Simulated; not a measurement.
# H4B4La2, PBE: a self-consistent calculation at fixed positions

Program: an electronic-structure code (development build), plane waves with its own PAW datasets. The cell is a known structure type with other elements put in, then strained and with its atoms displaced. It was generated, and needn't be a real material.

## Input

Lengths are in Å, energies in eV and positions fractional. Keys for the starting density, mixing and convergence are left out.

```yaml
crystal:
  lattice:
    - [5.497894, 0.003085, 0.010142]
    - [0.003085, 5.475363, -0.011319]
    - [0.006797, -0.007586, 3.665335]
  atoms:
    - { symbol: H, position: [0.164962, 0.662264, 0.493832] }
    - { symbol: H, position: [0.335461, 0.156856, 0.495477] }
    - { symbol: H, position: [0.83581, 0.333685, 0.500174] }
    - { symbol: H, position: [0.655193, 0.827898, 0.505122] }
    - { symbol: B, position: [0.36121, 0.866456, 0.503085] }
    - { symbol: B, position: [0.14745, 0.346023, 0.53126] }
    - { symbol: B, position: [0.65089, 0.13542, 0.497546] }
    - { symbol: B, position: [0.869697, 0.641515, 0.500997] }
    - { symbol: La, position: [0.007869, 0.988641, 0.009979] }
    - { symbol: La, position: [0.485583, 0.508741, 0.005596] }
kpoints:
  mp_grid: { grid: [4, 4, 5], shift: [0.0, 0.0, 0.5] }
magnetization:
  spin_polarized: false
scf:
  occupations: { method: fermi_dirac }
  lower_state_search: "off"
hamiltonian:
  pseudopotentials: { kind: paw }
  xc: pbe
basis:
  ecutwfc: 420
```

## Result

- Free energy: -13180.0334 eV per cell, -1318.0033 eV per atom (its zero depends on the PAW datasets)
- Energy extrapolated to zero smearing: -13179.9538 eV per cell
- Valence electrons: 38
- k-points at the start of the run: 42
- Spin: not polarised

Electrons near each atom are the smooth valence density's integral over a sphere (radii in Å: H 0.66, B 1.15, La 1.40). The spheres may overlap, only waves up to 11 Å⁻¹ are summed, and the values aren't ionic charges.

| Atom | Electrons |
|---|---|
| H 1 | 0.64 |
| H 2 | 0.66 |
| H 3 | 0.64 |
| H 4 | 0.64 |
| B 5 | 2.70 |
| B 6 | 2.65 |
| B 7 | 2.60 |
| B 8 | 2.61 |
| La 9 | 8.37 |
| La 10 | 8.34 |

Long-wave Fourier components of the smooth valence density, as its integral over the cell times exp(-iG·r), in electrons:

| h k l | d, Å | Re | Im |
|---|---|---|---|
| 1 0 0 | 5.498 | 0.13 | -1.21 |
| 0 1 0 | 5.475 | 0.31 | 0.90 |
| 1 1 0 | 3.882 | 7.77 | 0.23 |
| 1 -1 0 | 3.877 | 7.80 | 0.20 |
| 0 0 1 | 3.665 | 0.83 | -0.18 |
| 1 0 1 | 3.055 | 0.17 | -0.48 |
| 0 1 -1 | 3.052 | -0.42 | 0.80 |
| 1 0 -1 | 3.045 | -0.21 | -0.56 |
| 0 1 1 | 3.040 | 0.01 | 0.26 |
| 2 0 0 | 2.749 | 4.78 | 0.41 |
| 0 2 0 | 2.738 | 4.74 | 0.06 |
| 1 -1 1 | 2.671 | 8.22 | -0.15 |
| 1 1 -1 | 2.665 | 8.44 | 0.80 |
| 1 1 1 | 2.665 | 8.59 | -0.33 |

This state isn't known to be the ground state.
